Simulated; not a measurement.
# NaSnNi4, r2SCAN: a self-consistent calculation at fixed positions

Program: an electronic-structure code (development build), plane waves with its own PAW datasets. The cell is a known structure type with other elements put in, then strained and with its atoms displaced. It was generated, and needn't be a real material.

## Input

Lengths are in Å, energies in eV and positions fractional. Keys for the starting density, mixing and convergence are left out.

```yaml
crystal:
  lattice:
    - [-0.037048, 3.556213, 3.539226]
    - [3.475419, -0.015622, 3.5178]
    - [3.374932, 3.4343, 0.084865]
  atoms:
    - { symbol: Na, position: [0.996911, 0.991709, 0.00057] }
    - { symbol: Sn, position: [0.246705, 0.239862, 0.281145] }
    - { symbol: Ni, position: [0.622116, 0.636044, 0.623808] }
    - { symbol: Ni, position: [0.138616, 0.599714, 0.629338] }
    - { symbol: Ni, position: [0.617836, 0.622876, 0.113104] }
    - { symbol: Ni, position: [0.642096, 0.129255, 0.615244] }
kpoints:
  mp_grid: { grid: [5, 5, 5], shift: [0.5, 0.5, 0.0] }
magnetization:
  spin_polarized: false
scf:
  occupations: { method: fermi_dirac }
  lower_state_search: "off"
hamiltonian:
  pseudopotentials: { kind: paw }
  xc: r2scan
basis:
  ecutwfc: 500
```

## Result

- Free energy: -30907.8406 eV per cell, -5151.3068 eV per atom (its zero depends on the PAW datasets)
- Energy extrapolated to zero smearing: -30907.7482 eV per cell
- Valence electrons: 95
- k-points at the start of the run: 63
- Spin: not polarised

Electrons near each atom are the smooth valence density's integral over a sphere (radii in Å: Na 1.40, Sn 1.40, Ni 1.38). The spheres may overlap, only waves up to 11 Å⁻¹ are summed, and the values aren't ionic charges.

| Atom | Electrons |
|---|---|
| Na 1 | 8.52 |
| Sn 2 | 12.18 |
| Ni 3 | 17.81 |
| Ni 4 | 17.79 |
| Ni 5 | 17.82 |
| Ni 6 | 17.78 |

Long-wave Fourier components of the smooth valence density, as its integral over the cell times exp(-iG·r), in electrons:

| h k l | d, Å | Re | Im |
|---|---|---|---|
| 1 0 0 | 4.083 | -14.5 | 11.3 |
| 0 1 0 | 4.051 | -14.8 | 10.5 |
| 1 1 1 | 4.026 | -11.4 | -12.7 |
| 0 0 1 | 3.897 | -15.6 | 12.1 |
| 1 0 1 | 3.500 | -2.37 | 1.53 |
| 1 1 0 | 3.484 | -1.09 | -0.39 |
| 0 1 1 | 3.441 | -2.74 | 1.62 |
| 2 1 1 | 2.508 | 12.5 | 0.70 |
| 1 -1 0 | 2.504 | 13.3 | 4.96 |
| 1 2 1 | 2.472 | 12.5 | 7.30 |
| 0 1 -1 | 2.432 | 12.2 | 5.16 |
| 1 0 -1 | 2.425 | 12.3 | 0.74 |
| 1 1 2 | 2.406 | 12.5 | -3.55 |
| 2 0 1 | 2.145 | 25.7 | 17.7 |

This state isn't known to be the ground state.
